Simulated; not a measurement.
# F6ZrMn, r2SCAN +U: a self-consistent calculation at fixed positions

Program: an electronic-structure code (development build), plane waves with its own PAW datasets. The cell is a known structure type with other elements put in, at an estimated volume. It was generated, and needn't be a real material.

## Input

Lengths are in Å, energies in eV and positions fractional. Keys for the starting density, mixing and convergence are left out.

```yaml
crystal:
  lattice:
    - [0.0, 4.06981311, 4.06981311]
    - [4.06981311, 0.0, 4.06981311]
    - [4.06981311, 4.06981311, 0.0]
  atoms:
    - { symbol: F, position: [0.24575, 0.75425, 0.24575], spin: 0.0 }
    - { symbol: F, position: [0.24575, 0.75425, 0.75425], spin: 0.0 }
    - { symbol: F, position: [0.75425, 0.24575, 0.75425], spin: 0.0 }
    - { symbol: F, position: [0.75425, 0.24575, 0.24575], spin: 0.0 }
    - { symbol: F, position: [0.24575, 0.24575, 0.75425], spin: 0.0 }
    - { symbol: F, position: [0.75425, 0.75425, 0.24575], spin: 0.0 }
    - { symbol: Zr, position: [0.0, 0.0, 0.0], spin: 0.0 }
    - { symbol: Mn, position: [0.5, 0.5, 0.5], spin: 4.5 }
kpoints:
  mp_grid: { grid: [4, 4, 4], shift: [0.0, 0.0, 0.0] }
magnetization:
  spin_polarized: true
scf:
  occupations: { method: fermi_dirac }
hamiltonian:
  pseudopotentials: { kind: paw }
  xc: r2scan
  hubbard:
    projectors: all-electron-ortho-atomic
    sites: [{ species: Mn, l: d, u_eff: 6.12 }]
total_charge: -1
basis:
  ecutwfc: 500
```

## Result

- Free energy: -12960.8847 eV per cell, -1620.1106 eV per atom (its zero depends on the PAW datasets)
- Energy extrapolated to zero smearing: -12960.8404 eV per cell
- Valence electrons: 70
- k-points at the start of the run: 36 (the crystal's symmetry wasn't imposed)
- Spin: collinear
- Total spin moment of the cell: about 4.3 μB

Electrons near each atom are the smooth valence density's integral over a sphere (radii in Å: F 0.96, Zr 1.40, Mn 1.40). The spheres may overlap, only waves up to 11 Å⁻¹ are summed, and the values aren't ionic charges. The spin moments are the program's own, from other spheres that don't overlap.

| Atom | Electrons | Spin moment, μB |
|---|---|---|
| F 1 | 6.82 | 0.00 |
| F 2 | 6.82 | 0.01 |
| F 3 | 6.82 | 0.00 |
| F 4 | 6.82 | 0.01 |
| F 5 | 6.82 | 0.01 |
| F 6 | 6.82 | 0.01 |
| Zr 7 | 10.82 | -0.30 |
| Mn 8 | 14.27 | 4.26 |

Eigenvalues of the Hubbard occupation matrices (spin up; spin down):

- Mn 8 3d: 0.99 0.99 1.00 1.00 1.00; 0.02 0.02 0.03 0.06 0.06

Long-wave Fourier components of the smooth valence density, as its integral over the cell times exp(-iG·r), in electrons:

| h k l | d, Å | Re | Im |
|---|---|---|---|
| 0 1 0 | 4.699 | -2.86 | 0.00 |
| 1 0 0 | 4.699 | -2.91 | 0.00 |
| 1 1 1 | 4.699 | -2.86 | 0.00 |
| 0 0 1 | 4.699 | -2.91 | 0.00 |
| 0 1 1 | 4.070 | 32.0 | 0.00 |
| 1 0 1 | 4.070 | 31.9 | 0.00 |
| 1 1 0 | 4.070 | 32.0 | 0.00 |
| 1 2 1 | 2.878 | 5.08 | 0.00 |
| 1 -1 0 | 2.878 | 4.90 | 0.00 |
| 2 1 1 | 2.878 | 4.90 | 0.00 |
| 0 1 -1 | 2.878 | 4.90 | 0.00 |
| 1 0 -1 | 2.878 | 4.80 | 0.00 |
| 1 1 2 | 2.878 | 4.90 | 0.00 |
| 1 -1 1 | 2.454 | -4.79 | 0.00 |

This state isn't known to be the ground state.
